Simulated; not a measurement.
# Al2Ge2Sr3, PBE: a self-consistent calculation at fixed positions

Program: an electronic-structure code (development build), plane waves with its own PAW datasets. The cell is a known structure type with other elements put in, at an estimated volume. It was generated, and needn't be a real material.

## Input

Lengths are in Å, energies in eV and positions fractional. Keys for the starting density, mixing and convergence are left out.

```yaml
crystal:
  lattice:
    - [0.0, 0.0, 4.972162]
    - [4.367516, 0.0, 0.0]
    - [2.183758, 9.808373, -2.486081]
  atoms:
    - { symbol: Al, position: [0.4378, 0.0622, 0.8756] }
    - { symbol: Al, position: [0.5622, 0.9378, 0.1244] }
    - { symbol: Ge, position: [0.3629, 0.6371, 0.7258] }
    - { symbol: Ge, position: [0.6371, 0.3629, 0.2742] }
    - { symbol: Sr, position: [0.0, 0.5, 0.0] }
    - { symbol: Sr, position: [0.1829, 0.8171, 0.3658] }
    - { symbol: Sr, position: [0.8171, 0.1829, 0.6342] }
kpoints:
  mp_grid: { grid: [4, 4, 2], shift: [0.5, 0.0, 0.0] }
magnetization:
  spin_polarized: false
scf:
  occupations: { method: fermi_dirac }
  lower_state_search: "off"
hamiltonian:
  pseudopotentials: { kind: paw }
  xc: pbe
basis:
  ecutwfc: 420
```

## Result

- Free energy: -20301.0242 eV per cell, -2900.1463 eV per atom (its zero depends on the PAW datasets)
- Energy extrapolated to zero smearing: -20300.9834 eV per cell
- Valence electrons: 64
- k-points at the start of the run: 16
- Spin: not polarised

Electrons near each atom are the smooth valence density's integral over a sphere (radii in Å: Al 1.40, Ge 1.40, Sr 1.40). The spheres may overlap, only waves up to 11 Å⁻¹ are summed, and the values aren't ionic charges.

| Atom | Electrons |
|---|---|
| Al 1 | 2.09 |
| Al 2 | 2.09 |
| Ge 3 | 12.86 |
| Ge 4 | 12.86 |
| Sr 5 | 7.99 |
| Sr 6 | 7.99 |
| Sr 7 | 7.99 |

Long-wave Fourier components of the smooth valence density, as its integral over the cell times exp(-iG·r), in electrons:

| h k l | d, Å | Re | Im |
|---|---|---|---|
| 0 0 1 | 9.808 | -3.31 | 0.00 |
| 0 0 2 | 4.904 | -17.6 | 0.00 |
| 1 0 0 | 4.820 | -5.90 | 0.00 |
| 1 0 -1 | 4.820 | -5.90 | 0.00 |
| 0 1 0 | 4.263 | -13.6 | 0.00 |
| 0 1 1 | 4.263 | -13.6 | 0.00 |
| 1 0 1 | 3.958 | 12.6 | 0.00 |
| 1 0 -2 | 3.958 | 12.6 | 0.00 |
| 0 1 2 | 3.632 | 2.87 | 0.00 |
| 0 1 -1 | 3.632 | 2.87 | 0.00 |
| 1 1 0 | 3.281 | 24.1 | 0.00 |
| 1 -1 -1 | 3.281 | 24.1 | 0.00 |
| 0 0 3 | 3.269 | 21.6 | 0.00 |
| 1 1 1 | 3.112 | -15.1 | 0.00 |

This state isn't known to be the ground state.
